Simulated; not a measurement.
# H2CsIn2, r2SCAN: a self-consistent calculation at fixed positions

Program: an electronic-structure code (development build), plane waves with its own PAW datasets. The cell is a known structure type with other elements put in, then strained and with its atoms displaced. It was generated, and needn't be a real material.

## Input

Lengths are in Å, energies in eV and positions fractional. Keys for the starting density, mixing and convergence are left out.

```yaml
crystal:
  lattice:
    - [2.463103, 4.266163, -0.000168]
    - [-2.46285, 4.266018, -0.000452]
    - [0.000308, -0.000387, 5.329009]
  atoms:
    - { symbol: H, position: [0.332314, 0.3363, 0.12939] }
    - { symbol: H, position: [0.662455, 0.670831, 0.884785] }
    - { symbol: Cs, position: [0.002412, 0.999551, 0.991938] }
    - { symbol: In, position: [0.341431, 0.339662, 0.47202] }
    - { symbol: In, position: [0.666764, 0.671589, 0.5259] }
kpoints:
  mp_grid: { grid: [4, 4, 4], shift: [0.0, 0.0, 0.0] }
magnetization:
  spin_polarized: false
scf:
  occupations: { method: fermi_dirac }
  lower_state_search: "off"
hamiltonian:
  pseudopotentials: { kind: paw }
  xc: r2scan
basis:
  ecutwfc: 500
```

## Result

- Free energy: -16941.7120 eV per cell, -3388.3424 eV per atom (its zero depends on the PAW datasets)
- Energy extrapolated to zero smearing: -16941.6950 eV per cell
- Valence electrons: 37
- k-points at the start of the run: 36
- Spin: not polarised

Electrons near each atom are the smooth valence density's integral over a sphere (radii in Å: H 0.66, Cs 1.40, In 1.40). The spheres may overlap, only waves up to 11 Å⁻¹ are summed, and the values aren't ionic charges.

| Atom | Electrons |
|---|---|
| H 1 | 0.66 |
| H 2 | 0.64 |
| Cs 3 | 6.72 |
| In 4 | 11.55 |
| In 5 | 11.52 |

Long-wave Fourier components of the smooth valence density, as its integral over the cell times exp(-iG·r), in electrons:

| h k l | d, Å | Re | Im |
|---|---|---|---|
| 0 0 1 | 5.329 | -13.5 | 0.12 |
| 1 0 0 | 4.266 | -5.98 | 0.17 |
| 1 1 0 | 4.266 | -5.02 | 0.51 |
| 0 1 0 | 4.266 | -5.61 | 0.38 |
| 1 1 -1 | 3.331 | 7.29 | -0.65 |
| 0 1 -1 | 3.331 | 14.5 | -0.60 |
| 1 0 1 | 3.330 | 8.15 | 0.05 |
| 1 0 -1 | 3.330 | 14.8 | -0.55 |
| 1 1 1 | 3.330 | 14.1 | -0.44 |
| 0 1 1 | 3.330 | 7.83 | 0.13 |
| 0 0 2 | 2.664 | 15.1 | 0.39 |
| 2 1 0 | 2.463 | 15.3 | -1.11 |
| 1 -1 0 | 2.463 | 15.4 | 0.14 |
| 1 2 0 | 2.463 | 15.3 | -1.25 |

This state isn't known to be the ground state.
